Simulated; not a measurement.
# Te2OsSc6, a composed functional: a self-consistent calculation at fixed positions

Program: an electronic-structure code (development build), plane waves with its own PAW datasets. The cell matches entry 4344168 of the Crystallography Open Database, at 0.993 times its volume per atom.

## Input

Lengths are in Å, energies in eV and positions fractional. Keys for the starting density, mixing and convergence are left out.

```yaml
crystal:
  lattice:
    - [7.60895, 0.0, 0.0]
    - [-3.804475, 6.589548, 0.0]
    - [0.0, 0.0, 3.854855]
  atoms:
    - { symbol: Te, position: [0.3333, 0.6667, 0.0] }
    - { symbol: Te, position: [0.6667, 0.3333, 0.0] }
    - { symbol: Os, position: [0.0, 0.0, 0.5] }
    - { symbol: Sc, position: [0.6126, 0.0, 0.5] }
    - { symbol: Sc, position: [0.3874, 0.3874, 0.5] }
    - { symbol: Sc, position: [0.0, 0.6126, 0.5] }
    - { symbol: Sc, position: [0.2386, 0.0, 0.0] }
    - { symbol: Sc, position: [0.7614, 0.7614, 0.0] }
    - { symbol: Sc, position: [0.0, 0.2386, 0.0] }
kpoints:
  mp_grid: { grid: [2, 2, 3], shift: [0, 0, 0] }
magnetization:
  spin_polarized: false
scf:
  occupations: { method: fermi_dirac, width: 0.0346 }
hamiltonian:
  pseudopotentials: { kind: paw }
  xc:
    exchange: pbe
    correlation: pbe
    exx: { coeff: 0.2, omega: 0.287 }
basis:
  ecutwfc: 420
```

## Result

The hybrid ran on the mesh above. Its free energy and density were then corrected to a 3×3×5 mesh, by adding the change that a PBE run showed between the two meshes.

- Free energy: -38174.7978 eV per cell, -4241.6442 eV per atom (its zero depends on the PAW datasets)
- Valence electrons: 114
- k-points at the start of the run: 6
- Spin: not polarised

Electrons near each atom are the smooth valence density's integral over a sphere (radii in Å: Te 1.40, Os 1.40, Sc 1.40). The spheres may overlap, only waves up to 11 Å⁻¹ are summed, and the values aren't ionic charges.

| Atom | Electrons |
|---|---|
| Te 1 | 14.31 |
| Te 2 | 14.31 |
| Os 3 | 15.03 |
| Sc 4 | 9.47 |
| Sc 5 | 9.47 |
| Sc 6 | 9.47 |
| Sc 7 | 9.69 |
| Sc 8 | 9.69 |
| Sc 9 | 9.69 |

Long-wave Fourier components of the smooth valence density, as its integral over the cell times exp(-iG·r), in electrons:

| h k l | d, Å | Re | Im |
|---|---|---|---|
| 0 1 0 | 6.590 | 6.24 | 0.00 |
| 1 0 0 | 6.590 | 6.24 | 0.00 |
| 1 -1 0 | 6.590 | 6.22 | 0.00 |
| 0 0 1 | 3.855 | 11.2 | 0.00 |
| 1 1 0 | 3.804 | 17.0 | 3.23 |
| 1 -2 0 | 3.804 | 17.0 | 3.23 |
| 2 -1 0 | 3.804 | 17.0 | -3.23 |
| 0 1 1 | 3.327 | -8.92 | 0.00 |
| 0 1 -1 | 3.327 | -8.92 | 0.00 |
| 1 0 1 | 3.327 | -8.92 | 0.00 |
| 1 0 -1 | 3.327 | -8.92 | 0.00 |
| 1 -1 1 | 3.327 | -8.94 | 0.00 |
| 1 -1 -1 | 3.327 | -8.94 | 0.00 |
| 0 2 0 | 3.295 | 1.90 | 0.00 |

This state isn't known to be the ground state.
